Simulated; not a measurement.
# LaSi2IrAl, a composed functional: a self-consistent calculation at fixed positions

Program: an electronic-structure code (development build), plane waves with its own PAW datasets. The cell is a crystal's, with a point defect. It was generated, and needn't be a real material.

## Input

Lengths are in Å, energies in eV and positions fractional. Keys for the starting density, mixing and convergence are left out.

```yaml
crystal:
  lattice:
    - [0.00338, 4.322188, -0.003654]
    - [4.332162, 0.00338, -0.005649]
    - [2.174261, 2.166983, -5.007605]
  atoms:
    - { symbol: La, position: [0.984515, 0.030585, 0.968003] }
    - { symbol: Si, position: [0.77587, 0.237297, 0.448693] }
    - { symbol: Si, position: [0.290822, 0.787376, 0.481864] }
    - { symbol: Ir, position: [0.595518, 0.614936, 0.709829] }
    - { symbol: Al, position: [0.379925, 0.456588, 0.152916] }
kpoints:
  mp_grid: { grid: [3, 3, 2], shift: [0, 0, 0] }
magnetization:
  spin_polarized: false
scf:
  occupations: { method: fermi_dirac }
hamiltonian:
  pseudopotentials: { kind: paw }
  xc:
    exchange: pbe
    correlation: pbe
    exx: { coeff: 0.344, omega: 0.167 }
basis:
  ecutwfc: 420
```

## Result

The hybrid ran on the mesh above. Its free energy and density were then corrected to a 5×5×4 mesh, by adding the change that a PBE run showed between the two meshes.

- Free energy: -20008.3269 eV per cell, -4001.6654 eV per atom (its zero depends on the PAW datasets)
- Valence electrons: 39
- k-points at the start of the run: 10
- Spin: not polarised

Electrons near each atom are the smooth valence density's integral over a sphere (radii in Å: La 1.40, Si 1.40, Ir 1.40, Al 1.40). The spheres may overlap, only waves up to 11 Å⁻¹ are summed, and the values aren't ionic charges.

| Atom | Electrons |
|---|---|
| La 1 | 8.19 |
| Si 2 | 3.41 |
| Si 3 | 3.69 |
| Ir 4 | 16.45 |
| Al 5 | 2.58 |

Long-wave Fourier components of the smooth valence density, as its integral over the cell times exp(-iG·r), in electrons:

| h k l | d, Å | Re | Im |
|---|---|---|---|
| 0 0 1 | 5.003 | -0.18 | 12.5 |
| 0 1 1 | 3.979 | -1.71 | -10.5 |
| 0 1 0 | 3.972 | -4.21 | 6.77 |
| 1 0 1 | 3.970 | 0.76 | -9.81 |
| 1 0 0 | 3.965 | -5.55 | 6.82 |
| 1 1 1 | 3.062 | 11.3 | 5.60 |
| 1 -1 0 | 3.057 | 12.2 | 3.06 |
| 0 1 2 | 2.646 | 11.9 | -0.83 |
| 1 0 2 | 2.643 | 10.9 | 0.84 |
| 0 1 -1 | 2.639 | 9.88 | 3.48 |
| 1 0 -1 | 2.638 | 9.42 | 5.24 |
| 1 1 2 | 2.615 | -1.74 | 7.14 |
| 1 -1 -1 | 2.610 | 3.08 | -8.47 |
| 1 1 0 | 2.608 | 6.39 | -8.75 |

This state isn't known to be the ground state.
